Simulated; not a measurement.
# Mn2Cl4, PBE: a self-consistent calculation at fixed positions

Program: an electronic-structure code (development build), plane waves with its own PAW datasets. The cell is a known structure type with other elements put in, at an estimated volume. It was generated, and needn't be a real material.

## Input

Lengths are in Å, energies in eV and positions fractional. Keys for the starting density, mixing and convergence are left out.

```yaml
crystal:
  lattice:
    - [6.08731836, 0.0, 0.0]
    - [0.0, 6.08731836, 0.0]
    - [0.0, 0.0, 4.00150893]
  atoms:
    - { symbol: Mn, position: [0.0, 0.0, 0.0], spin: 5.0 }
    - { symbol: Mn, position: [0.5, 0.5, 0.5], spin: -5.0 }
    - { symbol: Cl, position: [0.304, 0.304, 0.0] }
    - { symbol: Cl, position: [0.696, 0.696, 0.0] }
    - { symbol: Cl, position: [0.804, 0.196, 0.5] }
    - { symbol: Cl, position: [0.196, 0.804, 0.5] }
kpoints:
  mp_grid: { grid: [3, 3, 5], shift: [0.5, 0.5, 0.0] }
magnetization:
  spin_polarized: true
scf:
  occupations: { method: fermi_dirac, width: 0.0398 }
hamiltonian:
  pseudopotentials: { kind: paw }
  xc: pbe
basis:
  ecutwfc: 420
```

## Result

- Free energy: -12121.8669 eV per cell, -2020.3111 eV per atom (its zero depends on the PAW datasets)
- Energy extrapolated to zero smearing: -12121.8669 eV per cell
- Valence electrons: 58
- k-points at the start of the run: 12
- Spin: collinear
- Total spin moment of the cell: about 0.0 μB

Electrons near each atom are the smooth valence density's integral over a sphere (radii in Å: Mn 1.40, Cl 1.28). The spheres may overlap, only waves up to 11 Å⁻¹ are summed, and the values aren't ionic charges. The spin moments are the program's own, from other spheres that don't overlap.

| Atom | Electrons | Spin moment, μB |
|---|---|---|
| Mn 1 | 13.70 | 4.42 |
| Mn 2 | 13.70 | -4.42 |
| Cl 3 | 6.22 | -0.03 |
| Cl 4 | 6.22 | -0.03 |
| Cl 5 | 6.22 | 0.03 |
| Cl 6 | 6.22 | 0.03 |

Long-wave Fourier components of the smooth valence density, as its integral over the cell times exp(-iG·r), in electrons:

| h k l | d, Å | Re | Im |
|---|---|---|---|
| 1 1 0 | 4.304 | 26.2 | 0.00 |
| 1 -1 0 | 4.304 | 26.2 | 0.00 |
| 0 1 1 | 3.344 | 16.3 | 0.00 |
| 0 1 -1 | 3.344 | 16.3 | 0.00 |
| 1 0 1 | 3.344 | 16.3 | 0.00 |
| 1 0 -1 | 3.344 | 16.3 | 0.00 |
| 0 2 0 | 3.044 | 9.67 | 0.00 |
| 2 0 0 | 3.044 | 9.67 | 0.00 |
| 1 1 1 | 2.931 | -12.1 | 0.00 |
| 1 1 -1 | 2.931 | -12.1 | 0.00 |
| 1 -1 1 | 2.931 | 12.1 | 0.00 |
| 1 -1 -1 | 2.931 | 12.1 | 0.00 |
| 1 2 0 | 2.722 | 7.15 | 0.00 |
| 1 -2 0 | 2.722 | -7.15 | 0.00 |

This state isn't known to be the ground state.
